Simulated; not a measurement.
# Co6P8, a composed functional: a self-consistent calculation at fixed positions

Program: an electronic-structure code (development build), plane waves with its own PAW datasets. The cell is a known structure type with other elements put in, then strained and with its atoms displaced. It was generated, and needn't be a real material.

## Input

Lengths are in Å, energies in eV and positions fractional. Keys for the starting density, mixing and convergence are left out.

```yaml
crystal:
  lattice:
    - [-5.879246, -0.055957, 2.379653]
    - [0.030204, -0.005059, 4.833276]
    - [0.080007, 7.139924, 2.409112]
  atoms:
    - { symbol: Co, position: [0.999548, 0.237768, 0.996662] }
    - { symbol: Co, position: [0.48354, 0.513293, 0.491539] }
    - { symbol: P, position: [0.835736, 0.807999, 0.013985] }
    - { symbol: P, position: [0.18267, 0.657178, 0.017289] }
    - { symbol: P, position: [0.665826, 0.903412, 0.506947] }
    - { symbol: P, position: [0.339837, 0.089896, 0.496964] }
    - { symbol: Co, position: [0.508038, 0.177601, 0.175609] }
    - { symbol: Co, position: [0.491127, 0.862483, 0.825875] }
    - { symbol: Co, position: [0.008502, 0.925972, 0.665063] }
    - { symbol: Co, position: [0.986455, 0.582276, 0.332114] }
    - { symbol: P, position: [0.306331, 0.439687, 0.833744] }
    - { symbol: P, position: [0.684624, 0.577457, 0.132876] }
    - { symbol: P, position: [0.167979, 0.998471, 0.335166] }
    - { symbol: P, position: [0.821867, 0.520176, 0.648756] }
kpoints:
  mp_grid: { grid: [3, 4, 3], shift: [0.0, 0.5, 0.0] }
magnetization:
  spin_polarized: false
scf:
  occupations: { method: gaussian, width: 0.1175 }
  lower_state_search: "off"
hamiltonian:
  pseudopotentials: { kind: paw }
  xc:
    exchange: { pbe: { weight: 1.0, kappa: 0.536, mu: 0.2644 } }
    correlation: lda
basis:
  ecutwfc: 420
```

## Result

- Free energy: -37181.4846 eV per cell, -2655.8203 eV per atom (its zero depends on the PAW datasets)
- Energy extrapolated to zero smearing: -37181.4292 eV per cell
- Valence electrons: 142
- k-points at the start of the run: 18
- Spin: not polarised

Electrons near each atom are the smooth valence density's integral over a sphere (radii in Å: Co 1.39, P 1.39). The spheres may overlap, only waves up to 11 Å⁻¹ are summed, and the values aren't ionic charges.

| Atom | Electrons |
|---|---|
| Co 1 | 16.53 |
| Co 2 | 16.47 |
| P 3 | 5.81 |
| P 4 | 5.42 |
| P 5 | 5.87 |
| P 6 | 5.62 |
| Co 7 | 16.50 |
| Co 8 | 16.53 |
| Co 9 | 16.46 |
| Co 10 | 16.57 |
| P 11 | 5.00 |
| P 12 | 5.38 |
| P 13 | 4.99 |
| P 14 | 5.25 |

Long-wave Fourier components of the smooth valence density, as its integral over the cell times exp(-iG·r), in electrons:

| h k l | d, Å | Re | Im |
|---|---|---|---|
| 0 0 1 | 7.142 | -1.20 | -1.16 |
| 1 0 0 | 5.893 | 0.31 | -1.24 |
| 1 0 -1 | 4.587 | 1.55 | 0.81 |
| 1 0 1 | 4.505 | 7.31 | 1.73 |
| 0 1 1 | 4.291 | -4.51 | 2.29 |
| 0 1 0 | 4.279 | 1.74 | 4.60 |
| 1 1 0 | 4.261 | -4.88 | -0.76 |
| 1 1 1 | 4.240 | 3.09 | 4.02 |
| 0 0 2 | 3.571 | 4.00 | 0.32 |
| 0 1 2 | 3.275 | -31.1 | -28.0 |
| 1 1 -1 | 3.267 | -32.1 | -28.9 |
| 0 1 -1 | 3.259 | 31.3 | -36.9 |
| 1 1 2 | 3.237 | 33.3 | -34.8 |
| 1 0 -2 | 3.079 | -4.38 | 0.82 |

This state isn't known to be the ground state.
